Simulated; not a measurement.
# P4Ni4Eu2, r2SCAN: a self-consistent calculation at fixed positions

Program: an electronic-structure code (development build), plane waves with its own PAW datasets. The cell is a slab in vacuum. It was generated, and needn't be a real material.

## Input

Lengths are in Å, energies in eV and positions fractional. Keys for the starting density, mixing and convergence are left out.

```yaml
crystal:
  lattice:
    - [3.94958, 0.0, 0.0]
    - [-0.014004, 3.855913, 0.0]
    - [0.0, 0.0, 20.776617]
  atoms:
    - { symbol: P, position: [0.538675, 0.57972, 0.028394] }
    - { symbol: P, position: [0.015943, 0.077311, 0.252224] }
    - { symbol: P, position: [0.054983, 0.068554, 0.142615] }
    - { symbol: P, position: [0.502316, 0.586213, 0.367615] }
    - { symbol: Ni, position: [0.041578, 0.544732, 0.08654] }
    - { symbol: Ni, position: [0.503018, 0.072783, 0.308729] }
    - { symbol: Ni, position: [0.553552, 0.057962, 0.082019] }
    - { symbol: Ni, position: [0.011506, 0.568171, 0.308612] }
    - { symbol: Eu, position: [0.513753, 0.57854, 0.1977] }
    - { symbol: Eu, position: [0.99113, 0.10082, 0.42176] }
kpoints:
  mp_grid: { grid: [5, 5, 1], shift: [0.0, 0.5, 0.0] }
magnetization:
  spin_polarized: false
scf:
  occupations: { method: gaussian, width: 0.0705 }
  lower_state_search: standard
hamiltonian:
  pseudopotentials: { kind: paw }
  xc: r2scan
basis:
  ecutwfc: 500
```

## Result

- Free energy: -43970.6945 eV per cell, -4397.0695 eV per atom (its zero depends on the PAW datasets)
- Energy extrapolated to zero smearing: -43970.6769 eV per cell
- Valence electrons: 126
- k-points at the start of the run: 13
- Spin: not polarised

Electrons near each atom are the smooth valence density's integral over a sphere (radii in Å: P 1.39, Ni 1.38, Eu 1.40). The spheres may overlap, only waves up to 11 Å⁻¹ are summed, and the values aren't ionic charges.

| Atom | Electrons |
|---|---|
| P 1 | 4.61 |
| P 2 | 5.09 |
| P 3 | 5.05 |
| P 4 | 4.87 |
| Ni 5 | 18.03 |
| Ni 6 | 18.15 |
| Ni 7 | 18.02 |
| Ni 8 | 18.16 |
| Eu 9 | 14.86 |
| Eu 10 | 14.77 |

Long-wave Fourier components of the smooth valence density, as the integral over the cell of the density times exp(-iG·r), in electrons:

| h k l | d, Å | Re | Im |
|---|---|---|---|
| 0 0 1 | 20.777 | 13.2 | -88.3 |
| 0 0 2 | 10.388 | -14.4 | -4.69 |
| 0 0 3 | 6.926 | 19.4 | -27.5 |
| 0 0 4 | 5.194 | -16.2 | -36.0 |
| 0 0 5 | 4.155 | -32.4 | -12.8 |
| 1 0 0 | 3.950 | 0.06 | 1.43 |
| 1 0 1 | 3.880 | -12.9 | 3.91 |
| 1 0 -1 | 3.880 | -13.0 | -1.79 |
| 0 1 0 | 3.856 | -1.43 | -2.58 |
| 0 1 1 | 3.791 | -10.4 | 10.3 |
| 0 1 -1 | 3.791 | -10.9 | 2.50 |
| 1 0 2 | 3.692 | 10.2 | 13.5 |
| 1 0 -2 | 3.692 | 8.70 | -9.67 |
| 0 1 2 | 3.615 | 15.1 | 4.64 |

This state isn't known to be the ground state. Spin polarisation was switched off, and a magnetic state may lie much lower.
